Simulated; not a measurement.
# Tl2Al2F8, PBE: a self-consistent calculation at fixed positions

Program: an electronic-structure code (development build), plane waves with its own PAW datasets. The cell is disordered. It was generated, and needn't be a real material.

## Input

Lengths are in Å, energies in eV and positions fractional. Keys for the starting density, mixing and convergence are left out.

```yaml
crystal:
  lattice:
    - [5.729018, -0.113384, -0.278532]
    - [1.358342, 5.827037, -0.765167]
    - [-0.192599, -0.37482, 5.653949]
  atoms:
    - { symbol: Tl, position: [0.518026, 0.900579, 0.825899] }
    - { symbol: Tl, position: [0.262607, 0.137229, 0.356719] }
    - { symbol: Al, position: [0.365163, 0.497205, 0.023556] }
    - { symbol: Al, position: [0.953996, 0.274508, 0.827158] }
    - { symbol: F, position: [0.632296, 0.759013, 0.253152] }
    - { symbol: F, position: [0.887775, 0.014965, 0.099484] }
    - { symbol: F, position: [0.33107, 0.621517, 0.467457] }
    - { symbol: F, position: [0.054821, 0.778573, 0.832706] }
    - { symbol: F, position: [0.55554, 0.385725, 0.625832] }
    - { symbol: F, position: [0.989566, 0.65413, 0.250293] }
    - { symbol: F, position: [0.79437, 0.551305, 0.535764] }
    - { symbol: F, position: [0.661618, 0.279009, 0.286219] }
kpoints:
  mp_grid: { grid: [3, 3, 3], shift: [0.5, 0.5, 0.0] }
magnetization:
  spin_polarized: false
scf:
  occupations: { method: fermi_dirac }
  lower_state_search: "off"
hamiltonian:
  pseudopotentials: { kind: paw }
  xc: pbe
basis:
  ecutwfc: 420
```

## Result

- Free energy: -30416.8937 eV per cell, -2534.7411 eV per atom (its zero depends on the PAW datasets)
- Energy extrapolated to zero smearing: -30416.7367 eV per cell
- Valence electrons: 88
- k-points at the start of the run: 14
- Spin: not polarised

Electrons near each atom are the smooth valence density's integral over a sphere (radii in Å: Tl 1.40, Al 1.40, F 0.96). The spheres may overlap, only waves up to 11 Å⁻¹ are summed, and the values aren't ionic charges.

| Atom | Electrons |
|---|---|
| Tl 1 | 11.11 |
| Tl 2 | 11.11 |
| Al 3 | 1.36 |
| Al 4 | 1.41 |
| F 5 | 6.54 |
| F 6 | 6.53 |
| F 7 | 6.55 |
| F 8 | 6.53 |
| F 9 | 6.56 |
| F 10 | 6.48 |
| F 11 | 6.52 |
| F 12 | 6.53 |

Long-wave Fourier components of the smooth valence density, as its integral over the cell times exp(-iG·r), in electrons:

| h k l | d, Å | Re | Im |
|---|---|---|---|
| 0 1 0 | 5.793 | 0.72 | 10.3 |
| 1 0 0 | 5.602 | -8.31 | 5.62 |
| 0 0 1 | 5.553 | -9.95 | -10.6 |
| 1 1 0 | 4.503 | -1.48 | 0.88 |
| 0 1 -1 | 4.441 | 24.4 | 7.00 |
| 1 0 -1 | 4.027 | 6.70 | 10.3 |
| 1 0 1 | 3.866 | 11.3 | -1.68 |
| 1 1 -1 | 3.847 | -1.64 | 4.57 |
| 0 1 1 | 3.682 | 11.9 | 5.84 |
| 1 -1 0 | 3.675 | 1.33 | -11.0 |
| 1 1 1 | 3.229 | -0.17 | 10.6 |
| 1 -1 1 | 3.202 | -2.78 | 3.98 |
| 1 -1 -1 | 2.944 | -2.64 | 16.4 |
| 0 2 0 | 2.896 | -5.74 | -4.97 |

This state isn't known to be the ground state.
